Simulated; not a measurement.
# Pd3Ti3Sn3, r2SCAN: a self-consistent calculation at fixed positions

Program: an electronic-structure code (development build), plane waves with its own PAW datasets. The cell is a known structure type with other elements put in, then strained and with its atoms displaced. It was generated, and needn't be a real material.

## Input

Lengths are in Å, energies in eV and positions fractional. Keys for the starting density, mixing and convergence are left out.

```yaml
crystal:
  lattice:
    - [6.902525, 0.008642, 0.089679]
    - [-3.443779, 5.946725, 0.194305]
    - [0.050249, 0.154727, 4.103865]
  atoms:
    - { symbol: Pd, position: [0.238748, 0.984893, 0.497197] }
    - { symbol: Pd, position: [0.781187, 0.773041, 0.522972] }
    - { symbol: Pd, position: [0.009872, 0.249702, 0.496441] }
    - { symbol: Ti, position: [0.595517, 0.014789, 0.032217] }
    - { symbol: Ti, position: [0.39394, 0.390181, 0.989943] }
    - { symbol: Ti, position: [0.004331, 0.603944, 0.005193] }
    - { symbol: Sn, position: [0.316933, 0.643026, 0.506829] }
    - { symbol: Sn, position: [0.678182, 0.32876, 0.528521] }
    - { symbol: Sn, position: [0.991363, 0.995151, 0.00413] }
kpoints:
  mp_grid: { grid: [3, 3, 5], shift: [0.5, 0.5, 0.0] }
magnetization:
  spin_polarized: false
scf:
  occupations: { method: fermi_dirac }
  lower_state_search: "off"
hamiltonian:
  pseudopotentials: { kind: paw }
  xc: r2scan
basis:
  ecutwfc: 500
```

## Result

- Free energy: -46589.3216 eV per cell, -5176.5913 eV per atom (its zero depends on the PAW datasets)
- Energy extrapolated to zero smearing: -46589.2135 eV per cell
- Valence electrons: 132
- k-points at the start of the run: 23
- Spin: not polarised

Electrons near each atom are the smooth valence density's integral over a sphere (radii in Å: Pd 1.40, Ti 1.40, Sn 1.40). The spheres may overlap, only waves up to 11 Å⁻¹ are summed, and the values aren't ionic charges.

| Atom | Electrons |
|---|---|
| Pd 1 | 17.44 |
| Pd 2 | 17.49 |
| Pd 3 | 17.56 |
| Ti 4 | 10.61 |
| Ti 5 | 10.60 |
| Ti 6 | 10.64 |
| Sn 7 | 12.57 |
| Sn 8 | 12.53 |
| Sn 9 | 12.73 |

Long-wave Fourier components of the smooth valence density, as the integral over the cell of the density times exp(-iG·r), in electrons:

| h k l | d, Å | Re | Im |
|---|---|---|---|
| 1 0 0 | 5.969 | 15.8 | -1.60 |
| 1 -1 0 | 5.964 | 9.02 | -0.93 |
| 0 1 0 | 5.938 | 11.2 | -0.70 |
| 0 0 1 | 4.093 | -25.9 | 1.95 |
| 0 1 1 | 3.500 | -0.91 | -3.96 |
| 1 0 1 | 3.476 | -6.17 | 0.76 |
| 2 -1 0 | 3.450 | 9.71 | 7.90 |
| 1 1 0 | 3.435 | 5.54 | -0.63 |
| 1 -2 0 | 3.432 | 2.85 | -11.7 |
| 1 -1 -1 | 3.402 | -1.79 | -3.59 |
| 1 -1 1 | 3.348 | 1.71 | 1.60 |
| 1 0 -1 | 3.284 | -2.26 | 1.48 |
| 0 1 -1 | 3.254 | 0.23 | 2.04 |
| 2 0 0 | 2.985 | -1.80 | 1.81 |

This state isn't known to be the ground state.
